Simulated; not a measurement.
# Rh2O4, PBE +U with spin-orbit coupling: a self-consistent calculation at fixed positions

Program: an electronic-structure code (development build), plane waves with its own PAW datasets. The cell is a known structure type with other elements put in, at an estimated volume. It was generated, and needn't be a real material.

## Input

Lengths are in Å, energies in eV and positions fractional. Keys for the starting density, mixing and convergence are left out.

```yaml
crystal:
  lattice:
    - [4.67702574, 0.0, 0.0]
    - [0.0, 4.67702574, 0.0]
    - [0.0, 0.0, 3.07445071]
  atoms:
    - { symbol: Rh, position: [0.0, 0.0, 0.0] }
    - { symbol: Rh, position: [0.5, 0.5, 0.5] }
    - { symbol: O, position: [0.304, 0.304, 0.0] }
    - { symbol: O, position: [0.696, 0.696, 0.0] }
    - { symbol: O, position: [0.804, 0.196, 0.5] }
    - { symbol: O, position: [0.196, 0.804, 0.5] }
kpoints:
  mp_grid: { grid: [4, 4, 6], shift: [0.5, 0.5, 0.0] }
magnetization:
  noncollinear: true
  spin_orbit: true
scf:
  occupations: { method: fermi_dirac, width: 0.0388 }
hamiltonian:
  pseudopotentials: { kind: paw_fr }
  xc: pbe
  hubbard:
    projectors: all-electron-ortho-atomic
    sites: [{ species: Rh, l: d, u_eff: 3.21 }]
basis:
  ecutwfc: 420
```

## Result

- Free energy: -15069.2188 eV per cell, -2511.5365 eV per atom (its zero depends on the PAW datasets)
- Energy extrapolated to zero smearing: -15069.2056 eV per cell
- Valence electrons: 58
- k-points at the start of the run: 12
- Spin: spinor wavefunctions, with every site's spin moment under 0.01 μB

Electrons near each atom are the smooth valence density's integral over a sphere (radii in Å: Rh 1.40, O 0.95). The spheres may overlap, only waves up to 11 Å⁻¹ are summed, and the values aren't ionic charges.

| Atom | Electrons |
|---|---|
| Rh 1 | 16.66 |
| Rh 2 | 16.66 |
| O 3 | 5.63 |
| O 4 | 5.63 |
| O 5 | 5.63 |
| O 6 | 5.63 |

Eigenvalues of the Hubbard occupation matrices (spin and orbital together):

- Rh 1 4d: 0.44 0.44 0.46 0.46 0.86 0.86 0.93 0.93 0.98 0.98
- Rh 2 4d: 0.44 0.44 0.46 0.46 0.86 0.86 0.93 0.93 0.98 0.98

Long-wave Fourier components of the smooth valence density, as its integral over the cell times exp(-iG·r), in electrons:

| h k l | d, Å | Re | Im |
|---|---|---|---|
| 1 1 0 | 3.307 | 24.6 | 0.00 |
| 1 -1 0 | 3.307 | 24.6 | 0.00 |
| 0 1 1 | 2.569 | 13.0 | 0.00 |
| 0 1 -1 | 2.569 | 13.0 | 0.00 |
| 1 0 1 | 2.569 | 13.0 | 0.00 |
| 1 0 -1 | 2.569 | 13.0 | 0.00 |
| 0 2 0 | 2.338 | 5.41 | 0.00 |
| 2 0 0 | 2.338 | 5.41 | 0.00 |
| 1 1 1 | 2.252 | -12.2 | 0.00 |
| 1 1 -1 | 2.252 | -12.2 | 0.00 |
| 1 -1 1 | 2.252 | 12.2 | 0.00 |
| 1 -1 -1 | 2.252 | 12.2 | 0.00 |
| 1 2 0 | 2.092 | 7.50 | 0.00 |
| 1 -2 0 | 2.092 | -7.50 | 0.00 |

A later search on this cell and these settings reached a state 8.6 meV per atom lower, so the state above isn't the ground state.
